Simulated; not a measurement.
# NdNi, r2SCAN +U: a self-consistent calculation at fixed positions

Program: an electronic-structure code (development build), plane waves with its own PAW datasets. The cell is a known structure type with other elements put in, at an estimated volume. It was generated, and needn't be a real material.

## Input

Lengths are in Å, energies in eV and positions fractional. Keys for the starting density, mixing and convergence are left out.

```yaml
crystal:
  lattice:
    - [3.509638, 0.0, 0.0]
    - [0.0, 3.509638, 0.0]
    - [0.0, 0.0, 3.509638]
  symmetry: { detect: false, time_reversal: true }
  atoms:
    - { symbol: Nd, position: [0.0, 0.0, 0.0] }
    - { symbol: Ni, position: [0.5, 0.5, 0.5] }
kpoints:
  mp_grid: { grid: [5, 5, 5], shift: [0.0, 0.0, 0.0] }
magnetization:
  spin_polarized: false
scf:
  occupations: { method: fermi_dirac }
hamiltonian:
  pseudopotentials: { kind: paw }
  xc: r2scan
  hubbard:
    projectors: atomic
    sites:
      - { species: Nd, l: f, u_eff: 7.18 }
      - { species: Ni, l: d, u_eff: 6.49 }
basis:
  ecutwfc: 500
```

## Result

- Free energy: -13183.6295 eV per cell, -6591.8147 eV per atom (its zero depends on the PAW datasets)
- Energy extrapolated to zero smearing: -13183.5952 eV per cell
- Valence electrons: 32
- k-points at the start of the run: 63
- Spin: not polarised

Electrons near each atom are the smooth valence density's integral over a sphere (radii in Å: Nd 1.40, Ni 1.38). The spheres may overlap, only waves up to 11 Å⁻¹ are summed, and the values aren't ionic charges.

| Atom | Electrons |
|---|---|
| Nd 1 | 11.61 |
| Ni 2 | 17.56 |

Eigenvalues of the Hubbard occupation matrices (for one spin):

- Nd 1 4f: 0.00 0.00 0.00 0.00 0.00 0.83 0.98
- Ni 2 3d: 0.91 0.92 0.96 0.96 0.96

Long-wave Fourier components of the smooth valence density, as the integral over the cell of the density times exp(-iG·r), in electrons:

| h k l | d, Å | Re | Im |
|---|---|---|---|
| 0 0 1 | 3.510 | -6.88 | 0.00 |
| 0 1 0 | 3.510 | -6.86 | 0.00 |
| 1 0 0 | 3.510 | -6.88 | 0.00 |
| 0 1 1 | 2.482 | 17.5 | 0.00 |
| 0 1 -1 | 2.482 | 17.5 | 0.00 |
| 1 0 1 | 2.482 | 17.5 | 0.00 |
| 1 0 -1 | 2.482 | 17.5 | 0.00 |
| 1 1 0 | 2.482 | 17.5 | 0.00 |
| 1 -1 0 | 2.482 | 17.5 | 0.00 |
| 1 1 1 | 2.026 | -7.25 | 0.00 |
| 1 1 -1 | 2.026 | -7.25 | 0.00 |
| 1 -1 1 | 2.026 | -7.25 | 0.00 |
| 1 -1 -1 | 2.026 | -7.25 | 0.00 |
| 0 0 2 | 1.755 | 11.7 | 0.00 |

This state isn't known to be the ground state. Spin polarisation was switched off, and a magnetic state may lie much lower.
